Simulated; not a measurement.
# Sr4O12N2H6, a composed functional: a self-consistent calculation at fixed positions

Program: an electronic-structure code (development build), plane waves with its own PAW datasets. The cell is a slab in vacuum. It was generated, and needn't be a real material.

## Input

Lengths are in Å, energies in eV and positions fractional. Keys for the starting density, mixing and convergence are left out.

```yaml
crystal:
  lattice:
    - [3.545199, 0.0, 0.0]
    - [-0.101851, 6.61827, 0.0]
    - [0.0, 0.0, 28.0119394]
  atoms:
    - { symbol: Sr, position: [0.012263, 0.69754, 0.30344204] }
    - { symbol: Sr, position: [0.938947, 0.190193, 0.51700113] }
    - { symbol: Sr, position: [0.96878, 0.704046, 0.44212047] }
    - { symbol: Sr, position: [0.905269, 0.189985, 0.64873254] }
    - { symbol: O, position: [0.936525, 0.288776, 0.414634] }
    - { symbol: O, position: [0.915246, 0.787751, 0.62443225] }
    - { symbol: O, position: [0.00896, 0.292212, 0.33346223] }
    - { symbol: O, position: [0.952614, 0.793146, 0.54422488] }
    - { symbol: O, position: [0.964066, 0.997696, 0.37455754] }
    - { symbol: O, position: [0.897218, 0.504219, 0.58523292] }
    - { symbol: "N", position: [0.972873, 0.199159, 0.37582181] }
    - { symbol: "N", position: [0.919547, 0.697161, 0.57815023] }
    - { symbol: O, position: [0.499881, 0.65599, 0.37492913] }
    - { symbol: O, position: [0.425289, 0.155628, 0.58070988] }
    - { symbol: O, position: [0.476486, 0.454695, 0.48897802] }
    - { symbol: O, position: [0.389183, 0.973699, 0.69655796] }
    - { symbol: O, position: [0.461047, 0.990951, 0.46769021] }
    - { symbol: O, position: [0.400347, 0.469779, 0.67980182] }
    - { symbol: H, position: [0.463529, 0.504223, 0.37235479] }
    - { symbol: H, position: [0.427868, 0.012242, 0.58384507] }
    - { symbol: H, position: [0.50076, 0.051562, 0.30845333] }
    - { symbol: H, position: [0.440747, 0.554618, 0.52021236] }
    - { symbol: H, position: [0.455284, 0.038773, 0.43872517] }
    - { symbol: H, position: [0.411147, 0.528083, 0.6472842] }
kpoints:
  mp_grid: { grid: [5, 3, 1], shift: [0.0, 0.5, 0.0] }
magnetization:
  spin_polarized: false
scf:
  occupations: { method: fermi_dirac }
  lower_state_search: "off"
hamiltonian:
  pseudopotentials: { kind: paw }
  xc: { exchange: { rpw86: 0.84, b88: 0.16 }, correlation: lda }
efield:
  axis: 3
  dipole_correction: true
basis:
  ecutwfc: 420
```

## Result

- Free energy: -22331.8089 eV per cell, -930.4920 eV per atom (its zero depends on the PAW datasets)
- Energy extrapolated to zero smearing: -22331.6275 eV per cell
- Valence electrons: 128
- k-points at the start of the run: 8
- Spin: not polarised

Electrons near each atom are the smooth valence density's integral over a sphere (radii in Å: Sr 1.40, O 0.95, N 1.02, H 0.66). The spheres may overlap, only waves up to 11 Å⁻¹ are summed, and the values aren't ionic charges.

| Atom | Electrons |
|---|---|
| Sr 1 | 7.95 |
| Sr 2 | 8.08 |
| Sr 3 | 8.02 |
| Sr 4 | 8.02 |
| O 5 | 5.98 |
| O 6 | 5.65 |
| O 7 | 5.79 |
| O 8 | 6.23 |
| O 9 | 5.82 |
| O 10 | 5.90 |
| N 11 | 6.21 |
| N 12 | 6.57 |
| O 13 | 5.80 |
| O 14 | 5.90 |
| O 15 | 5.72 |
| O 16 | 5.23 |
| O 17 | 5.97 |
| O 18 | 5.62 |
| H 19 | 0.97 |
| H 20 | 1.12 |
| H 21 | 0.56 |
| H 22 | 0.80 |
| H 23 | 1.37 |
| H 24 | 1.02 |

Long-wave Fourier components of the smooth valence density, as its integral over the cell times exp(-iG·r), in electrons:

| h k l | d, Å | Re | Im |
|---|---|---|---|
| 0 0 1 | 28.012 | -93.8 | -0.97 |
| 0 0 2 | 14.006 | 23.7 | 0.21 |
| 0 0 3 | 9.337 | 21.9 | 1.21 |
| 0 0 4 | 7.003 | -20.2 | -1.89 |
| 0 1 0 | 6.618 | 1.63 | -1.15 |
| 0 1 1 | 6.441 | 2.81 | 4.66 |
| 0 1 -1 | 6.441 | -5.10 | -0.84 |
| 0 1 2 | 5.984 | -0.90 | -2.59 |
| 0 1 -2 | 5.984 | 1.76 | -1.00 |
| 0 0 5 | 5.602 | -1.61 | 2.47 |
| 0 1 3 | 5.399 | -4.76 | -4.62 |
| 0 1 -3 | 5.399 | 4.06 | 2.22 |
| 0 1 4 | 4.810 | 5.09 | 6.60 |
| 0 1 -4 | 4.810 | -4.36 | -1.01 |

This state isn't known to be the ground state.
